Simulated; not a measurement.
# Sr2Cu2O4, r2SCAN +U: a self-consistent calculation at fixed positions

Program: an electronic-structure code (development build), plane waves with its own PAW datasets. The cell matches entry 2002258 of the Crystallography Open Database, at 0.998 times its volume per atom.

## Input

Lengths are in Å, energies in eV and positions fractional. Keys for the starting density, mixing and convergence are left out.

```yaml
crystal:
  lattice:
    - [1.78125332, 8.15729081, 0.0]
    - [1.78125332, -8.15729081, 0.0]
    - [0.0, 0.0, -3.91825766]
  atoms:
    - { symbol: Sr, position: [0.3314, 0.6686, 0.75] }
    - { symbol: Sr, position: [0.6686, 0.3314, 0.25] }
    - { symbol: Cu, position: [0.061, 0.939, 0.75], spin: 1.0 }
    - { symbol: Cu, position: [0.939, 0.061, 0.25], spin: 1.0 }
    - { symbol: O, position: [0.945, 0.055, 0.75] }
    - { symbol: O, position: [0.055, 0.945, 0.25] }
    - { symbol: O, position: [0.178, 0.822, 0.75] }
    - { symbol: O, position: [0.822, 0.178, 0.25] }
kpoints:
  mp_grid: { grid: [5, 5, 5], shift: [0.5, 0.5, 0.0] }
magnetization:
  spin_polarized: true
scf:
  occupations: { method: fermi_dirac, width: 0.1357 }
hamiltonian:
  pseudopotentials: { kind: paw }
  xc: r2scan
  hubbard:
    projectors: all-electron-ortho-atomic
    sites: [{ species: Cu, l: d, u_eff: 3.11 }]
basis:
  ecutwfc: 500
```

## Result

- Free energy: -22650.7090 eV per cell, -2831.3386 eV per atom (its zero depends on the PAW datasets)
- Energy extrapolated to zero smearing: -22650.6798 eV per cell
- Valence electrons: 82
- k-points at the start of the run: 27
- Spin: collinear
- Total spin moment of the cell: about 1.8 μB

Electrons near each atom are the smooth valence density's integral over a sphere (radii in Å: Sr 1.40, Cu 1.40, O 0.95). The spheres may overlap, only waves up to 11 Å⁻¹ are summed, and the values aren't ionic charges. The spin moments are the program's own, from other spheres that don't overlap.

| Atom | Electrons | Spin moment, μB |
|---|---|---|
| Sr 1 | 8.11 | 0.00 |
| Sr 2 | 8.11 | 0.00 |
| Cu 3 | 19.21 | 0.62 |
| Cu 4 | 19.21 | 0.62 |
| O 5 | 5.73 | 0.20 |
| O 6 | 5.73 | 0.20 |
| O 7 | 5.69 | 0.07 |
| O 8 | 5.69 | 0.07 |

Long-wave Fourier components of the smooth valence density, as its integral over the cell times exp(-iG·r), in electrons:

| h k l | d, Å | Re | Im |
|---|---|---|---|
| 1 -1 0 | 8.157 | 18.8 | 0.00 |
| 2 -2 0 | 4.079 | -5.08 | 0.00 |
| 1 -1 1 | 3.532 | 13.4 | 0.00 |
| 1 -1 -1 | 3.532 | -13.4 | 0.00 |
| 0 1 0 | 3.481 | 36.7 | 0.00 |
| 1 0 0 | 3.481 | 36.7 | 0.00 |
| 1 -2 0 | 2.980 | 16.6 | 0.00 |
| 2 -1 0 | 2.980 | 16.6 | 0.00 |
| 2 -2 1 | 2.826 | 18.6 | 0.00 |
| 2 -2 -1 | 2.826 | -18.6 | 0.00 |
| 3 -3 0 | 2.719 | -6.42 | 0.00 |
| 0 1 1 | 2.602 | -21.5 | 0.00 |
| 0 1 -1 | 2.602 | 21.5 | 0.00 |
| 1 0 1 | 2.602 | 21.5 | 0.00 |

This state isn't known to be the ground state.
